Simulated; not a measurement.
# Fe4Se4, PBE: a self-consistent calculation at fixed positions

Program: an electronic-structure code (development build), plane waves with its own PAW datasets. The cell is strained, with displaced atoms. It was generated, and needn't be a real material.

## Input

Lengths are in Å, energies in eV and positions fractional. Keys for the starting density, mixing and convergence are left out.

```yaml
crystal:
  lattice:
    - [5.415258, 3.123056, -0.060476]
    - [-1.842458, 3.187785, -0.013969]
    - [3.590831, -0.080696, 5.88436]
  atoms:
    - { symbol: Fe, position: [0.00231, 0.001638, 0.995171] }
    - { symbol: Fe, position: [0.50101, 0.497152, 0.011998] }
    - { symbol: Fe, position: [0.255806, 0.75363, 0.498351] }
    - { symbol: Fe, position: [0.736945, 0.249013, 0.503027] }
    - { symbol: Se, position: [0.04209, 0.642949, 0.250741] }
    - { symbol: Se, position: [0.533382, 0.135135, 0.260648] }
    - { symbol: Se, position: [0.459519, 0.884975, 0.748137] }
    - { symbol: Se, position: [0.958655, 0.369445, 0.755343] }
kpoints:
  mp_grid: { grid: [3, 5, 3], shift: [0.0, 0.0, 0.0] }
magnetization:
  spin_polarized: false
scf:
  occupations: { method: fermi_dirac }
  lower_state_search: "off"
hamiltonian:
  pseudopotentials: { kind: paw }
  xc: pbe
basis:
  ecutwfc: 420
```

## Result

- Free energy: -39796.9486 eV per cell, -4974.6186 eV per atom (its zero depends on the PAW datasets)
- Energy extrapolated to zero smearing: -39796.7042 eV per cell
- Valence electrons: 128
- k-points at the start of the run: 23
- Spin: not polarised

Electrons near each atom are the smooth valence density's integral over a sphere (radii in Å: Fe 1.40, Se 1.40). The spheres may overlap, only waves up to 11 Å⁻¹ are summed, and the values aren't ionic charges.

| Atom | Electrons |
|---|---|
| Fe 1 | 15.56 |
| Fe 2 | 15.54 |
| Fe 3 | 15.62 |
| Fe 4 | 15.58 |
| Se 5 | 15.05 |
| Se 6 | 15.12 |
| Se 7 | 15.08 |
| Se 8 | 15.07 |

Long-wave Fourier components of the smooth valence density, as the integral over the cell of the density times exp(-iG·r), in electrons:

| h k l | d, Å | Re | Im |
|---|---|---|---|
| 0 0 1 | 5.907 | -0.76 | -0.50 |
| 1 0 0 | 5.569 | -1.89 | -0.83 |
| 1 0 1 | 5.481 | 1.97 | 1.52 |
| 0 1 -1 | 3.523 | -2.79 | -1.89 |
| 0 1 0 | 3.507 | 1.62 | -0.80 |
| 1 0 -1 | 3.361 | 3.74 | -1.47 |
| 1 0 2 | 3.303 | -1.06 | 2.64 |
| 1 -1 1 | 3.174 | 23.1 | -1.11 |
| 1 1 0 | 3.171 | 25.5 | 1.08 |
| 2 0 1 | 3.125 | 25.0 | 0.02 |
| 0 0 2 | 2.953 | 2.49 | 0.80 |
| 1 1 -1 | 2.813 | -36.0 | 0.58 |
| 1 -1 0 | 2.800 | -34.6 | -3.13 |
| 1 -1 2 | 2.792 | 34.9 | -1.27 |

This state isn't known to be the ground state. Spin polarisation was switched off, and a magnetic state may lie much lower.
